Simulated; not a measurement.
# Ba2BiYO6, r2SCAN: a self-consistent calculation at fixed positions

Program: an electronic-structure code (development build), plane waves with its own PAW datasets. The cell matches entry 2002487 of the Crystallography Open Database, at 0.983 times its volume per atom.

## Input

Lengths are in Å, energies in eV and positions fractional. Keys for the starting density, mixing and convergence are left out.

```yaml
crystal:
  lattice:
    - [0.0, 4.26026, 4.26026]
    - [4.26026, 0.0, 4.26026]
    - [4.26026, 4.26026, 0.0]
  atoms:
    - { symbol: Ba, position: [0.25, 0.25, 0.25] }
    - { symbol: Ba, position: [0.75, 0.75, 0.75] }
    - { symbol: Bi, position: [0.0, 0.0, 0.0] }
    - { symbol: "Y", position: [0.5, 0.5, 0.5] }
    - { symbol: O, position: [0.754, 0.246, 0.246] }
    - { symbol: O, position: [0.246, 0.754, 0.246] }
    - { symbol: O, position: [0.246, 0.754, 0.754] }
    - { symbol: O, position: [0.754, 0.246, 0.754] }
    - { symbol: O, position: [0.246, 0.246, 0.754] }
    - { symbol: O, position: [0.754, 0.754, 0.246] }
kpoints:
  mp_grid: { grid: [4, 4, 4], shift: [0.0, 0.0, 0.0] }
magnetization:
  spin_polarized: false
scf:
  occupations: { method: fermi_dirac }
  lower_state_search: "off"
hamiltonian:
  pseudopotentials: { kind: paw }
  xc: r2scan
basis:
  ecutwfc: 500
```

## Result

- Free energy: -31622.1788 eV per cell, -3162.2179 eV per atom (its zero depends on the PAW datasets)
- Energy extrapolated to zero smearing: -31622.1788 eV per cell
- Valence electrons: 82
- k-points at the start of the run: 8
- Spin: not polarised

Electrons near each atom are the smooth valence density's integral over a sphere (radii in Å: Ba 1.40, Bi 1.40, Y 1.40, O 0.95). The spheres may overlap, only waves up to 11 Å⁻¹ are summed, and the values aren't ionic charges.

| Atom | Electrons |
|---|---|
| Ba 1 | 7.34 |
| Ba 2 | 7.34 |
| Bi 3 | 13.19 |
| Y 4 | 9.33 |
| O 5 | 5.73 |
| O 6 | 5.73 |
| O 7 | 5.73 |
| O 8 | 5.73 |
| O 9 | 5.73 |
| O 10 | 5.73 |

Long-wave Fourier components of the smooth valence density, as its integral over the cell times exp(-iG·r), in electrons:

| h k l | d, Å | Re | Im |
|---|---|---|---|
| 0 0 1 | 4.919 | 4.11 | 0.00 |
| 0 1 0 | 4.919 | 4.11 | 0.00 |
| 1 0 0 | 4.919 | 4.11 | 0.00 |
| 1 1 1 | 4.919 | 4.11 | 0.00 |
| 0 1 1 | 4.260 | 17.1 | 0.00 |
| 1 0 1 | 4.260 | 17.1 | 0.00 |
| 1 1 0 | 4.260 | 17.1 | 0.00 |
| 1 2 1 | 3.013 | 10.8 | 0.00 |
| 2 1 1 | 3.013 | 10.8 | 0.00 |
| 0 1 -1 | 3.013 | 10.8 | 0.00 |
| 1 0 -1 | 3.013 | 10.8 | 0.00 |
| 1 1 2 | 3.013 | 10.8 | 0.00 |
| 1 -1 0 | 3.013 | 10.8 | 0.00 |
| 0 1 2 | 2.569 | 1.97 | 0.00 |

This state isn't known to be the ground state.
